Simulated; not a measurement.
# Tl4Gd4, PBE: a self-consistent calculation at fixed positions

Program: an electronic-structure code (development build), plane waves with its own PAW datasets. The cell is a known structure type with other elements put in, at an estimated volume. It was generated, and needn't be a real material.

## Input

Lengths are in Å, energies in eV and positions fractional. Keys for the starting density, mixing and convergence are left out.

```yaml
crystal:
  lattice:
    - [3.93738478, 3.93738478, 7.87476956]
    - [-3.93738478, 3.93738478, 0.0]
    - [3.93738478, 3.93738478, 0.0]
  atoms:
    - { symbol: Tl, position: [0.0, 0.5, 0.5] }
    - { symbol: Tl, position: [0.5, 0.0, 0.5] }
    - { symbol: Tl, position: [0.25, 0.5, 0.75] }
    - { symbol: Tl, position: [0.75, 0.0, 0.75] }
    - { symbol: Gd, position: [0.0, 0.0, 0.0] }
    - { symbol: Gd, position: [0.5, 0.5, 0.0] }
    - { symbol: Gd, position: [0.25, 0.0, 0.25] }
    - { symbol: Gd, position: [0.75, 0.5, 0.25] }
kpoints:
  mp_grid: { grid: [3, 3, 4], shift: [0.5, 0.5, 0.5] }
magnetization:
  spin_polarized: true
scf:
  occupations: { method: fermi_dirac }
hamiltonian:
  pseudopotentials: { kind: paw }
  xc: pbe
basis:
  ecutwfc: 420
```

## Result

- Free energy: -83105.4522 eV per cell, -10388.1815 eV per atom (its zero depends on the PAW datasets)
- Energy extrapolated to zero smearing: -83105.1778 eV per cell
- Valence electrons: 124
- k-points at the start of the run: 12
- Spin: collinear
- Total spin moment of the cell: about 31.7 μB

Electrons near each atom are the smooth valence density's integral over a sphere (radii in Å: Tl 1.40, Gd 1.40). The spheres may overlap, only waves up to 11 Å⁻¹ are summed, and the values aren't ionic charges. The spin moments are the program's own, from other spheres that don't overlap.

| Atom | Electrons | Spin moment, μB |
|---|---|---|
| Tl 1 | 11.29 | 0.04 |
| Tl 2 | 11.29 | 0.04 |
| Tl 3 | 11.29 | 0.04 |
| Tl 4 | 11.29 | 0.04 |
| Gd 5 | 15.74 | 7.44 |
| Gd 6 | 15.74 | 7.44 |
| Gd 7 | 15.74 | 7.44 |
| Gd 8 | 15.74 | 7.44 |

Long-wave Fourier components of the smooth valence density, as its integral over the cell times exp(-iG·r), in electrons:

| h k l | d, Å | Re | Im |
|---|---|---|---|
| 1 1 0 | 4.546 | 7.94 | -7.94 |
| 1 -1 0 | 4.546 | 7.94 | -7.94 |
| 0 0 1 | 4.546 | 7.95 | -7.95 |
| 2 0 1 | 4.546 | 7.95 | 7.95 |
| 0 2 0 | 2.784 | 64.1 | 0.00 |
| 1 -1 -1 | 2.784 | 64.2 | 0.00 |
| 3 1 1 | 2.784 | 64.2 | 0.00 |
| 1 1 -1 | 2.784 | 64.2 | 0.00 |
| 3 -1 1 | 2.784 | 64.2 | 0.00 |
| 2 0 2 | 2.784 | 64.2 | 0.00 |
| 0 2 1 | 2.374 | 6.38 | -6.38 |
| 2 0 -1 | 2.374 | 6.38 | -6.38 |
| 2 2 1 | 2.374 | 6.38 | 6.38 |
| 3 1 0 | 2.374 | 6.37 | 6.37 |

This state isn't known to be the ground state.
